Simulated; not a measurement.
# ErSc2Co3, r2SCAN: a self-consistent calculation at fixed positions

Program: an electronic-structure code (development build), plane waves with its own PAW datasets. The cell is a known structure type with other elements put in, then strained and with its atoms displaced. It was generated, and needn't be a real material.

## Input

Lengths are in Å, energies in eV and positions fractional. Keys for the starting density, mixing and convergence are left out.

```yaml
crystal:
  lattice:
    - [2.816895, 4.88303, -0.020926]
    - [-2.848876, 4.901494, -0.005894]
    - [-0.00908, -0.009354, 3.419494]
  atoms:
    - { symbol: Er, position: [0.997654, 0.993545, 0.015751] }
    - { symbol: Sc, position: [0.323567, 0.341496, 0.007727] }
    - { symbol: Sc, position: [0.674004, 0.663802, 0.013214] }
    - { symbol: Co, position: [0.502259, 0.501058, 0.525879] }
    - { symbol: Co, position: [0.494545, 0.996724, 0.471683] }
    - { symbol: Co, position: [0.000327, 0.497347, 0.501083] }
kpoints:
  mp_grid: { grid: [4, 4, 5], shift: [0.0, 0.5, 0.5] }
magnetization:
  spin_polarized: false
scf:
  occupations: { method: fermi_dirac }
  lower_state_search: standard
hamiltonian:
  pseudopotentials: { kind: paw }
  xc: r2scan
basis:
  ecutwfc: 500
```

## Result

- Free energy: -31771.1454 eV per cell, -5295.1909 eV per atom (its zero depends on the PAW datasets)
- Energy extrapolated to zero smearing: -31770.8890 eV per cell
- Valence electrons: 95
- k-points at the start of the run: 40
- Spin: not polarised

Electrons near each atom are the smooth valence density's integral over a sphere (radii in Å: Er 1.40, Sc 1.40, Co 1.39). The spheres may overlap, only waves up to 11 Å⁻¹ are summed, and the values aren't ionic charges.

| Atom | Electrons |
|---|---|
| Er 1 | 19.89 |
| Sc 2 | 10.29 |
| Sc 3 | 10.33 |
| Co 4 | 16.92 |
| Co 5 | 16.91 |
| Co 6 | 17.00 |

Long-wave Fourier components of the smooth valence density, as its integral over the cell times exp(-iG·r), in electrons:

| h k l | d, Å | Re | Im |
|---|---|---|---|
| 0 1 0 | 4.917 | -6.03 | 1.06 |
| 1 1 0 | 4.892 | -5.78 | -0.27 |
| 1 0 0 | 4.889 | -4.66 | -0.12 |
| 0 0 1 | 3.419 | -10.4 | -2.62 |
| 1 2 0 | 2.835 | 13.7 | 0.81 |
| 1 -1 0 | 2.833 | 13.7 | -0.09 |
| 2 1 0 | 2.819 | 13.6 | 2.32 |
| 1 0 -1 | 2.812 | 20.1 | 1.16 |
| 1 1 -1 | 2.810 | 19.9 | -1.22 |
| 0 1 1 | 2.810 | 20.0 | -4.68 |
| 0 1 -1 | 2.805 | 19.4 | 5.74 |
| 1 1 1 | 2.795 | 19.5 | 5.04 |
| 1 0 1 | 2.792 | 20.2 | -0.32 |
| 0 2 0 | 2.458 | 41.4 | 1.85 |

This state isn't known to be the ground state.
